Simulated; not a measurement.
# OsAl2, PBE: a self-consistent calculation at fixed positions

Program: an electronic-structure code (development build), plane waves with its own PAW datasets. The cell is a known structure type with other elements put in, at an estimated volume. It was generated, and needn't be a real material.

## Input

Lengths are in Å, energies in eV and positions fractional. Keys for the starting density, mixing and convergence are left out.

```yaml
crystal:
  lattice:
    - [0.0, 2.905509, 2.905509]
    - [2.905509, 0.0, 2.905509]
    - [2.905509, 2.905509, 0.0]
  atoms:
    - { symbol: Os, position: [0.0, 0.0, 0.0] }
    - { symbol: Al, position: [0.25, 0.25, 0.25] }
    - { symbol: Al, position: [0.75, 0.75, 0.75] }
kpoints:
  mp_grid: { grid: [5, 5, 5], shift: [0.0, 0.0, 0.0] }
magnetization:
  spin_polarized: false
scf:
  occupations: { method: fermi_dirac, width: 0.0134 }
  lower_state_search: "off"
hamiltonian:
  pseudopotentials: { kind: paw }
  xc: pbe
basis:
  ecutwfc: 420
```

## Result

- Free energy: -12459.9580 eV per cell, -4153.3193 eV per atom (its zero depends on the PAW datasets)
- Energy extrapolated to zero smearing: -12459.9570 eV per cell
- Valence electrons: 22
- k-points at the start of the run: 10
- Spin: not polarised

Electrons near each atom are the smooth valence density's integral over a sphere (radii in Å: Os 1.40, Al 1.40). The spheres may overlap, only waves up to 11 Å⁻¹ are summed, and the values aren't ionic charges.

| Atom | Electrons |
|---|---|
| Os 1 | 15.26 |
| Al 2 | 2.51 |
| Al 3 | 2.51 |

Long-wave Fourier components of the smooth valence density, as its integral over the cell times exp(-iG·r), in electrons:

| h k l | d, Å | Re | Im |
|---|---|---|---|
| 0 0 1 | 3.355 | 10.2 | 0.00 |
| 0 1 0 | 3.355 | 10.2 | 0.00 |
| 1 0 0 | 3.355 | 10.2 | 0.00 |
| 1 1 1 | 3.355 | 10.2 | 0.00 |
| 0 1 1 | 2.905 | 8.00 | 0.00 |
| 1 0 1 | 2.905 | 8.00 | 0.00 |
| 1 1 0 | 2.905 | 8.00 | 0.00 |
| 0 1 -1 | 2.054 | 5.14 | 0.00 |
| 1 0 -1 | 2.054 | 5.14 | 0.00 |
| 1 1 2 | 2.054 | 5.14 | 0.00 |
| 1 2 1 | 2.054 | 5.14 | 0.00 |
| 1 -1 0 | 2.054 | 5.14 | 0.00 |
| 2 1 1 | 2.054 | 5.14 | 0.00 |
| 0 1 2 | 1.752 | 3.80 | 0.00 |

This state isn't known to be the ground state.
